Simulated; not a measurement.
# Si4Ir4, r2SCAN: a self-consistent calculation at fixed positions

Program: an electronic-structure code (development build), plane waves with its own PAW datasets. The cell is a known structure type with other elements put in, at an estimated volume. It was generated, and needn't be a real material.

## Input

Lengths are in Å, energies in eV and positions fractional. Keys for the starting density, mixing and convergence are left out.

```yaml
crystal:
  lattice:
    - [4.741299, 0.0, 0.0]
    - [0.0, 4.741299, 0.0]
    - [0.0, 0.0, 4.741299]
  atoms:
    - { symbol: Si, position: [0.84, 0.84, 0.84] }
    - { symbol: Si, position: [0.66, 0.16, 0.34] }
    - { symbol: Si, position: [0.34, 0.66, 0.16] }
    - { symbol: Si, position: [0.16, 0.34, 0.66] }
    - { symbol: Ir, position: [0.14, 0.14, 0.14] }
    - { symbol: Ir, position: [0.36, 0.86, 0.64] }
    - { symbol: Ir, position: [0.64, 0.36, 0.86] }
    - { symbol: Ir, position: [0.86, 0.64, 0.36] }
kpoints:
  mp_grid: { grid: [4, 4, 4], shift: [0.5, 0.5, 0.5] }
magnetization:
  spin_polarized: false
scf:
  occupations: { method: fermi_dirac }
  lower_state_search: "off"
hamiltonian:
  pseudopotentials: { kind: paw }
  xc: r2scan
basis:
  ecutwfc: 500
```

## Result

- Free energy: -50355.2724 eV per cell, -6294.4090 eV per atom (its zero depends on the PAW datasets)
- Energy extrapolated to zero smearing: -50355.2556 eV per cell
- Valence electrons: 84
- k-points at the start of the run: 4
- Spin: not polarised

Electrons near each atom are the smooth valence density's integral over a sphere (radii in Å: Si 1.40, Ir 1.40). The spheres may overlap, only waves up to 11 Å⁻¹ are summed, and the values aren't ionic charges.

| Atom | Electrons |
|---|---|
| Si 1 | 3.89 |
| Si 2 | 3.89 |
| Si 3 | 3.89 |
| Si 4 | 3.89 |
| Ir 5 | 16.39 |
| Ir 6 | 16.39 |
| Ir 7 | 16.39 |
| Ir 8 | 16.39 |

Long-wave Fourier components of the smooth valence density, as the integral over the cell of the density times exp(-iG·r), in electrons:

| h k l | d, Å | Re | Im |
|---|---|---|---|
| 0 1 1 | 3.353 | 0.00 | -19.2 |
| 0 1 -1 | 3.353 | 0.00 | -19.2 |
| 1 0 1 | 3.353 | 0.00 | -19.2 |
| 1 0 -1 | 3.353 | 0.00 | 19.2 |
| 1 1 0 | 3.353 | 0.00 | -19.2 |
| 1 -1 0 | 3.353 | 0.00 | -19.2 |
| 1 1 1 | 2.737 | 9.88 | 14.7 |
| 1 1 -1 | 2.737 | 9.88 | -14.7 |
| 1 -1 1 | 2.737 | 9.88 | -14.7 |
| 1 -1 -1 | 2.737 | 9.88 | 14.7 |
| 0 0 2 | 2.371 | -6.31 | 0.00 |
| 0 2 0 | 2.371 | -6.31 | 0.00 |
| 2 0 0 | 2.371 | -6.31 | 0.00 |
| 0 1 2 | 2.120 | 0.00 | -15.7 |

This state isn't known to be the ground state.
